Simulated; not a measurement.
# Sc2Fe2P6, a composed functional: a self-consistent calculation at fixed positions

Program: an electronic-structure code (development build), plane waves with its own PAW datasets. The cell is disordered. It was generated, and needn't be a real material.

## Input

Lengths are in Å, energies in eV and positions fractional. Keys for the starting density, mixing and convergence are left out.

```yaml
crystal:
  lattice:
    - [5.343128, -0.282519, 0.208895]
    - [0.65809, 6.031669, 1.326589]
    - [-0.465889, 0.481068, 5.960117]
  atoms:
    - { symbol: Sc, position: [0.694544, 0.939662, 0.079907] }
    - { symbol: Sc, position: [0.820969, 0.40235, 0.694817] }
    - { symbol: Fe, position: [0.308468, 0.172496, 0.303897] }
    - { symbol: Fe, position: [0.084361, 0.779343, 0.802329] }
    - { symbol: P, position: [0.433873, 0.750903, 0.50962] }
    - { symbol: P, position: [0.132859, 0.570748, 0.319731] }
    - { symbol: P, position: [0.460279, 0.548121, 0.055417] }
    - { symbol: P, position: [0.740406, 0.030642, 0.518525] }
    - { symbol: P, position: [0.852462, 0.33104, 0.187565] }
    - { symbol: P, position: [0.297322, 0.154871, 0.74255] }
kpoints:
  mp_grid: { grid: [4, 3, 3], shift: [0.0, 0.0, 0.0] }
magnetization:
  spin_polarized: false
scf:
  occupations: { method: fermi_dirac }
  lower_state_search: "off"
hamiltonian:
  pseudopotentials: { kind: paw }
  xc: { exchange: slater, correlation: lyp }
basis:
  ecutwfc: 420
```

## Result

- Free energy: -17188.1860 eV per cell, -1718.8186 eV per atom (its zero depends on the PAW datasets)
- Energy extrapolated to zero smearing: -17187.9935 eV per cell
- Valence electrons: 84
- k-points at the start of the run: 19
- Spin: not polarised

Electrons near each atom are the smooth valence density's integral over a sphere (radii in Å: Sc 1.40, Fe 1.40, P 1.39). The spheres may overlap, only waves up to 11 Å⁻¹ are summed, and the values aren't ionic charges.

| Atom | Electrons |
|---|---|
| Sc 1 | 9.41 |
| Sc 2 | 9.41 |
| Fe 3 | 15.46 |
| Fe 4 | 15.33 |
| P 5 | 4.37 |
| P 6 | 4.40 |
| P 7 | 4.38 |
| P 8 | 4.42 |
| P 9 | 4.50 |
| P 10 | 4.18 |

Long-wave Fourier components of the smooth valence density, as its integral over the cell times exp(-iG·r), in electrons:

| h k l | d, Å | Re | Im |
|---|---|---|---|
| 0 1 0 | 5.941 | 7.49 | -1.08 |
| 0 0 1 | 5.743 | 0.49 | 0.55 |
| 1 0 0 | 5.333 | 4.47 | -6.20 |
| 0 1 1 | 4.884 | -14.5 | 3.05 |
| 1 1 0 | 4.133 | -6.41 | 5.84 |
| 1 0 -1 | 4.038 | 7.68 | -10.8 |
| 1 -1 0 | 3.823 | -5.04 | -12.4 |
| 1 0 1 | 3.790 | -4.05 | 21.3 |
| 0 1 -1 | 3.642 | 18.3 | 15.7 |
| 1 1 1 | 3.621 | 3.40 | 28.2 |
| 1 -1 -1 | 3.583 | -10.3 | 16.2 |
| 1 1 -1 | 3.139 | 4.45 | -10.6 |
| 0 2 1 | 3.012 | -12.1 | 1.77 |
| 0 2 0 | 2.970 | -9.66 | 1.79 |

This state isn't known to be the ground state.
